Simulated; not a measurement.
# GeMnF6, r2SCAN: a self-consistent calculation at fixed positions

Program: an electronic-structure code (development build), plane waves with its own PAW datasets. The cell is a known structure type with other elements put in, then strained and with its atoms displaced. It was generated, and needn't be a real material.

## Input

Lengths are in Å, energies in eV and positions fractional. Keys for the starting density, mixing and convergence are left out.

```yaml
crystal:
  lattice:
    - [2.652812, 4.420051, 0.079531]
    - [-2.635743, 4.410196, 0.072932]
    - [5.7e-05, -2.866748, 4.48119]
  atoms:
    - { symbol: Ge, position: [0.0076, 0.997986, 0.007493] }
    - { symbol: Mn, position: [0.497231, 0.475553, 0.494805] }
    - { symbol: F, position: [0.431114, 0.807399, 0.247449] }
    - { symbol: F, position: [0.017099, 0.437096, 0.262158] }
    - { symbol: F, position: [0.824529, 0.018212, 0.267476] }
    - { symbol: F, position: [0.586523, 0.182417, 0.738408] }
    - { symbol: F, position: [0.981201, 0.566732, 0.75712] }
    - { symbol: F, position: [0.184862, 0.980189, 0.746603] }
kpoints:
  mp_grid: { grid: [4, 4, 4], shift: [0.0, 0.5, 0.5] }
magnetization:
  spin_polarized: false
scf:
  occupations: { method: cold, width: 0.01 }
  lower_state_search: "off"
hamiltonian:
  pseudopotentials: { kind: paw }
  xc: r2scan
basis:
  ecutwfc: 500
```

## Result

- Free energy: -13062.0045 eV per cell, -1632.7506 eV per atom (its zero depends on the PAW datasets)
- Energy extrapolated to zero smearing: -13062.0041 eV per cell
- Valence electrons: 71
- k-points at the start of the run: 32
- Spin: not polarised

Electrons near each atom are the smooth valence density's integral over a sphere (radii in Å: Ge 1.40, Mn 1.40, F 0.96). The spheres may overlap, only waves up to 11 Å⁻¹ are summed, and the values aren't ionic charges.

| Atom | Electrons |
|---|---|
| Ge 1 | 13.11 |
| Mn 2 | 13.56 |
| F 3 | 6.66 |
| F 4 | 6.65 |
| F 5 | 6.67 |
| F 6 | 6.67 |
| F 7 | 6.65 |
| F 8 | 6.67 |

Long-wave Fourier components of the smooth valence density, as its integral over the cell times exp(-iG·r), in electrons:

| h k l | d, Å | Re | Im |
|---|---|---|---|
| 0 0 1 | 4.530 | -2.44 | -0.86 |
| 1 0 0 | 4.335 | 5.68 | -0.22 |
| 0 1 0 | 4.317 | 4.79 | -1.34 |
| 1 1 -1 | 4.156 | 4.22 | -2.36 |
| 1 1 0 | 3.760 | 17.5 | 1.47 |
| 1 0 -1 | 3.743 | 17.6 | -0.88 |
| 0 1 -1 | 3.742 | 15.9 | 2.43 |
| 1 0 1 | 2.747 | 21.7 | -0.91 |
| 0 1 1 | 2.738 | 22.0 | 2.60 |
| 1 1 -2 | 2.649 | 22.0 | 2.52 |
| 1 -1 0 | 2.644 | 4.76 | -1.42 |
| 2 1 -1 | 2.575 | 3.72 | 2.33 |
| 1 2 -1 | 2.567 | 5.52 | 2.34 |
| 1 1 1 | 2.350 | -4.82 | -3.01 |

This state isn't known to be the ground state.
